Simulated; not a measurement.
# O8Br2Gd2Bi4, r2SCAN: a self-consistent calculation at fixed positions

Program: an electronic-structure code (development build), plane waves with its own PAW datasets. The cell is a slab in vacuum. It was generated, and needn't be a real material.

## Input

Lengths are in Å, energies in eV and positions fractional. Keys for the starting density, mixing and convergence are left out.

```yaml
crystal:
  lattice:
    - [3.959904, 0.0, 0.0]
    - [-0.119304, -9.240718, 0.0]
    - [0.0, 0.0, 17.71902]
  atoms:
    - { symbol: O, position: [0.503361, 0.849607, 0.058561] }
    - { symbol: O, position: [0.554396, 0.852936, 0.279067] }
    - { symbol: O, position: [0.008479, 0.850331, 0.169071] }
    - { symbol: O, position: [0.051226, 0.857509, 0.386624] }
    - { symbol: O, position: [0.498088, 0.157164, 0.053784] }
    - { symbol: O, position: [0.515696, 0.157634, 0.279487] }
    - { symbol: O, position: [0.031019, 0.150271, 0.169979] }
    - { symbol: O, position: [0.0316, 0.159933, 0.394171] }
    - { symbol: Br, position: [0.010504, 0.504844, 0.062661] }
    - { symbol: Br, position: [0.053178, 0.49635, 0.278681] }
    - { symbol: Gd, position: [0.976713, 0.002975, 0.056839] }
    - { symbol: Gd, position: [0.042534, 0.011924, 0.280314] }
    - { symbol: Bi, position: [0.523487, 0.735696, 0.170107] }
    - { symbol: Bi, position: [0.532828, 0.724402, 0.391726] }
    - { symbol: Bi, position: [0.520803, 0.278522, 0.169118] }
    - { symbol: Bi, position: [0.559171, 0.277867, 0.393401] }
kpoints:
  mp_grid: { grid: [5, 2, 1], shift: [0.0, 0.5, 0.0] }
magnetization:
  spin_polarized: false
scf:
  occupations: { method: fermi_dirac }
  lower_state_search: standard
hamiltonian:
  pseudopotentials: { kind: paw }
  xc: r2scan
basis:
  ecutwfc: 500
```

## Result

- Free energy: -78460.1228 eV per cell, -4903.7577 eV per atom (its zero depends on the PAW datasets)
- Energy extrapolated to zero smearing: -78459.9501 eV per cell
- Valence electrons: 158
- k-points at the start of the run: 5
- Spin: not polarised

Electrons near each atom are the smooth valence density's integral over a sphere (radii in Å: O 0.95, Br 1.40, Gd 1.40, Bi 1.40). The spheres may overlap, only waves up to 11 Å⁻¹ are summed, and the values aren't ionic charges.

| Atom | Electrons |
|---|---|
| O 1 | 5.58 |
| O 2 | 5.66 |
| O 3 | 5.70 |
| O 4 | 5.56 |
| O 5 | 5.55 |
| O 6 | 5.68 |
| O 7 | 5.69 |
| O 8 | 5.60 |
| Br 9 | 6.01 |
| Br 10 | 6.05 |
| Gd 11 | 15.66 |
| Gd 12 | 15.78 |
| Bi 13 | 12.70 |
| Bi 14 | 12.55 |
| Bi 15 | 12.60 |
| Bi 16 | 12.60 |

Long-wave Fourier components of the smooth valence density, as its integral over the cell times exp(-iG·r), in electrons:

| h k l | d, Å | Re | Im |
|---|---|---|---|
| 0 0 1 | 17.719 | 15.4 | -111 |
| 0 1 0 | 9.241 | 39.3 | -2.05 |
| 0 0 2 | 8.860 | -18.8 | -5.36 |
| 0 1 1 | 8.193 | 10.8 | -26.0 |
| 0 1 -1 | 8.193 | 13.3 | 27.1 |
| 0 1 2 | 6.395 | -3.12 | -4.57 |
| 0 1 -2 | 6.395 | -4.95 | 4.70 |
| 0 0 3 | 5.906 | 12.6 | -31.3 |
| 0 1 3 | 4.977 | 14.3 | -3.06 |
| 0 1 -3 | 4.977 | 13.7 | 1.68 |
| 0 2 0 | 4.620 | -18.8 | 0.34 |
| 0 2 1 | 4.471 | 17.9 | 16.3 |
| 0 2 -1 | 4.471 | 16.8 | -15.9 |
| 0 0 4 | 4.430 | -18.2 | -6.46 |

This state isn't known to be the ground state.
